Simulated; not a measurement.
# LaBi2O4Br, PBE: a self-consistent calculation at fixed positions

Program: an electronic-structure code (development build), plane waves with its own PAW datasets. The cell is a known structure type with other elements put in, at an estimated volume. It was generated, and needn't be a real material.

## Input

Lengths are in Å, energies in eV and positions fractional. Keys for the starting density, mixing and convergence are left out.

```yaml
crystal:
  lattice:
    - [3.849622, 0.0, 0.0]
    - [0.0, 3.849622, 0.0]
    - [0.0, 0.0, 9.290665]
  atoms:
    - { symbol: La, position: [0.0, 0.0, 0.0] }
    - { symbol: Bi, position: [0.5, 0.5, 0.7344] }
    - { symbol: Bi, position: [0.5, 0.5, 0.2656] }
    - { symbol: O, position: [0.5, 0.0, 0.847] }
    - { symbol: O, position: [0.0, 0.5, 0.847] }
    - { symbol: O, position: [0.5, 0.0, 0.153] }
    - { symbol: O, position: [0.0, 0.5, 0.153] }
    - { symbol: Br, position: [0.0, 0.0, 0.5] }
kpoints:
  mp_grid: { grid: [5, 5, 2], shift: [0.5, 0.5, 0.5] }
magnetization:
  spin_polarized: false
scf:
  occupations: { method: fermi_dirac }
  lower_state_search: "off"
hamiltonian:
  pseudopotentials: { kind: paw }
  xc: pbe
basis:
  ecutwfc: 420
```

## Result

- Free energy: -36100.9654 eV per cell, -4512.6207 eV per atom (its zero depends on the PAW datasets)
- Energy extrapolated to zero smearing: -36100.9654 eV per cell
- Valence electrons: 72
- k-points at the start of the run: 6
- Spin: not polarised

Electrons near each atom are the smooth valence density's integral over a sphere (radii in Å: La 1.40, Bi 1.40, O 0.95, Br 1.40). The spheres may overlap, only waves up to 11 Å⁻¹ are summed, and the values aren't ionic charges.

| Atom | Electrons |
|---|---|
| La 1 | 8.47 |
| Bi 2 | 12.82 |
| Bi 3 | 12.82 |
| O 4 | 5.76 |
| O 5 | 5.76 |
| O 6 | 5.76 |
| O 7 | 5.76 |
| Br 8 | 6.07 |

Long-wave Fourier components of the smooth valence density, as its integral over the cell times exp(-iG·r), in electrons:

| h k l | d, Å | Re | Im |
|---|---|---|---|
| 0 0 1 | 9.291 | 14.0 | 0.00 |
| 0 0 2 | 4.645 | -17.1 | 0.00 |
| 0 1 0 | 3.850 | -9.37 | 0.00 |
| 1 0 0 | 3.850 | -9.37 | 0.00 |
| 0 1 1 | 3.556 | 3.48 | 0.00 |
| 0 1 -1 | 3.556 | 3.48 | 0.00 |
| 1 0 1 | 3.556 | 3.48 | 0.00 |
| 1 0 -1 | 3.556 | 3.48 | 0.00 |
| 0 0 3 | 3.097 | -11.9 | 0.00 |
| 0 1 2 | 2.964 | 22.1 | 0.00 |
| 0 1 -2 | 2.964 | 22.1 | 0.00 |
| 1 0 2 | 2.964 | 22.1 | 0.00 |
| 1 0 -2 | 2.964 | 22.1 | 0.00 |
| 1 1 0 | 2.722 | 2.85 | 0.00 |

This state isn't known to be the ground state.
